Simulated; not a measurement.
# Y2Cr2O8, a composed functional: a self-consistent calculation at fixed positions

Program: an electronic-structure code (development build), plane waves with its own PAW datasets. The cell is disordered. It was generated, and needn't be a real material.

## Input

Lengths are in Å, energies in eV and positions fractional. Keys for the starting density, mixing and convergence are left out.

```yaml
crystal:
  lattice:
    - [5.45344, 0.237584, 0.190101]
    - [-0.195126, 5.270673, -0.338671]
    - [-0.873872, -0.610152, 5.862446]
  atoms:
    - { symbol: "Y", position: [0.692, 0.913789, 0.06265] }
    - { symbol: "Y", position: [0.377351, 0.003049, 0.541056] }
    - { symbol: Cr, position: [0.901547, 0.238336, 0.730144] }
    - { symbol: Cr, position: [0.388513, 0.432615, 0.127241] }
    - { symbol: O, position: [0.042404, 0.638503, 0.378873] }
    - { symbol: O, position: [0.167352, 0.805885, 0.120947] }
    - { symbol: O, position: [0.696994, 0.319256, 0.389249] }
    - { symbol: O, position: [0.940109, 0.736918, 0.709982] }
    - { symbol: O, position: [0.970274, 0.504768, 0.077408] }
    - { symbol: O, position: [0.526495, 0.53266, 0.59254] }
    - { symbol: O, position: [0.214366, 0.538156, 0.702429] }
    - { symbol: O, position: [0.017941, 0.289166, 0.332203] }
kpoints:
  mp_grid: { grid: [4, 4, 3], shift: [0.5, 0.0, 0.0] }
magnetization:
  spin_polarized: false
scf:
  occupations: { method: fermi_dirac }
  lower_state_search: "off"
hamiltonian:
  pseudopotentials: { kind: paw }
  xc: { exchange: { rpbe: 0.59, rpw86: 0.41 }, correlation: lyp }
total_charge: 1
basis:
  ecutwfc: 420
```

## Result

- Free energy: -19074.3741 eV per cell, -1589.5312 eV per atom (its zero depends on the PAW datasets)
- Energy extrapolated to zero smearing: -19074.0930 eV per cell
- Valence electrons: 97
- k-points at the start of the run: 24
- Spin: not polarised

Electrons near each atom are the smooth valence density's integral over a sphere (radii in Å: Y 1.40, Cr 1.40, O 0.95). The spheres may overlap, only waves up to 11 Å⁻¹ are summed, and the values aren't ionic charges.

| Atom | Electrons |
|---|---|
| Y 1 | 8.61 |
| Y 2 | 8.59 |
| Cr 3 | 12.71 |
| Cr 4 | 12.69 |
| O 5 | 5.29 |
| O 6 | 5.39 |
| O 7 | 5.43 |
| O 8 | 5.32 |
| O 9 | 5.40 |
| O 10 | 5.36 |
| O 11 | 5.32 |
| O 12 | 5.35 |

Long-wave Fourier components of the smooth valence density, as its integral over the cell times exp(-iG·r), in electrons:

| h k l | d, Å | Re | Im |
|---|---|---|---|
| 0 0 1 | 5.841 | -2.96 | -2.49 |
| 1 0 0 | 5.424 | 9.69 | -1.88 |
| 0 1 0 | 5.217 | -16.6 | -5.71 |
| 0 1 -1 | 4.244 | -2.42 | 0.49 |
| 1 0 -1 | 4.230 | 6.09 | -6.29 |
| 1 -1 0 | 3.788 | -10.6 | 7.25 |
| 1 0 1 | 3.760 | -6.42 | 6.44 |
| 1 1 0 | 3.733 | 5.26 | 7.84 |
| 0 1 1 | 3.614 | 0.13 | 10.5 |
| 1 1 -1 | 3.468 | -10.9 | 10.0 |
| 1 -1 1 | 3.229 | 1.87 | 6.12 |
| 1 -1 -1 | 3.129 | 13.1 | 9.66 |
| 0 0 2 | 2.921 | -5.24 | -21.6 |
| 1 1 1 | 2.899 | 4.01 | 14.0 |

This state isn't known to be the ground state.
